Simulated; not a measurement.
# F6KAgCs2, a composed functional: a self-consistent calculation at fixed positions

Program: an electronic-structure code (development build), plane waves with its own PAW datasets. The cell matches entry 1509285 of the Crystallography Open Database, at 0.989 times its volume per atom.

## Input

Lengths are in Å, energies in eV and positions fractional. Keys for the starting density, mixing and convergence are left out.

```yaml
crystal:
  lattice:
    - [0.0, 4.570818, 4.570818]
    - [4.570818, 0.0, 4.570818]
    - [4.570818, 4.570818, 0.0]
  atoms:
    - { symbol: F, position: [0.77, 0.23, 0.23] }
    - { symbol: F, position: [0.23, 0.77, 0.23] }
    - { symbol: F, position: [0.23, 0.77, 0.77] }
    - { symbol: F, position: [0.77, 0.23, 0.77] }
    - { symbol: F, position: [0.23, 0.23, 0.77] }
    - { symbol: F, position: [0.77, 0.77, 0.23] }
    - { symbol: K, position: [0.5, 0.5, 0.5] }
    - { symbol: Ag, position: [0.0, 0.0, 0.0] }
    - { symbol: Cs, position: [0.25, 0.25, 0.25] }
    - { symbol: Cs, position: [0.75, 0.75, 0.75] }
kpoints:
  mp_grid: { grid: [2, 2, 2], shift: [0, 0, 0] }
magnetization:
  spin_polarized: false
scf:
  occupations: { method: fermi_dirac, width: 0.0996 }
hamiltonian:
  pseudopotentials: { kind: paw }
  xc: { preset: r2scan0, exx: 0.349 }
basis:
  ecutwfc: 500
```

## Result

The hybrid ran on the mesh above. Its free energy and density were then corrected to a 4×4×4 mesh, by adding the change that an r2SCAN run showed between the two meshes.

- Free energy: -25376.1782 eV per cell, -2537.6178 eV per atom (its zero depends on the PAW datasets)
- Valence electrons: 88
- k-points at the start of the run: 3
- Spin: not polarised

Electrons near each atom are the smooth valence density's integral over a sphere (radii in Å: F 0.96, K 1.40, Ag 1.40, Cs 1.40). The spheres may overlap, only waves up to 11 Å⁻¹ are summed, and the values aren't ionic charges.

| Atom | Electrons |
|---|---|
| F 1 | 6.71 |
| F 2 | 6.71 |
| F 3 | 6.71 |
| F 4 | 6.71 |
| F 5 | 6.71 |
| F 6 | 6.71 |
| K 7 | 7.94 |
| Ag 8 | 18.03 |
| Cs 9 | 6.68 |
| Cs 10 | 6.68 |

Long-wave Fourier components of the smooth valence density, as its integral over the cell times exp(-iG·r), in electrons:

| h k l | d, Å | Re | Im |
|---|---|---|---|
| 0 1 0 | 5.278 | 13.9 | 0.00 |
| 1 0 0 | 5.278 | 13.9 | 0.00 |
| 0 0 1 | 5.278 | 13.9 | 0.00 |
| 1 1 1 | 5.278 | 13.9 | 0.00 |
| 0 1 1 | 4.571 | 24.6 | 0.00 |
| 1 0 1 | 4.571 | 24.6 | 0.00 |
| 1 1 0 | 4.571 | 24.6 | 0.00 |
| 1 -1 0 | 3.232 | 14.5 | 0.00 |
| 0 1 -1 | 3.232 | 14.5 | 0.00 |
| 1 0 -1 | 3.232 | 14.5 | 0.00 |
| 1 2 1 | 3.232 | 14.5 | 0.00 |
| 2 1 1 | 3.232 | 14.5 | 0.00 |
| 1 1 2 | 3.232 | 14.5 | 0.00 |
| 0 2 1 | 2.756 | 5.76 | 0.00 |

This state isn't known to be the ground state.
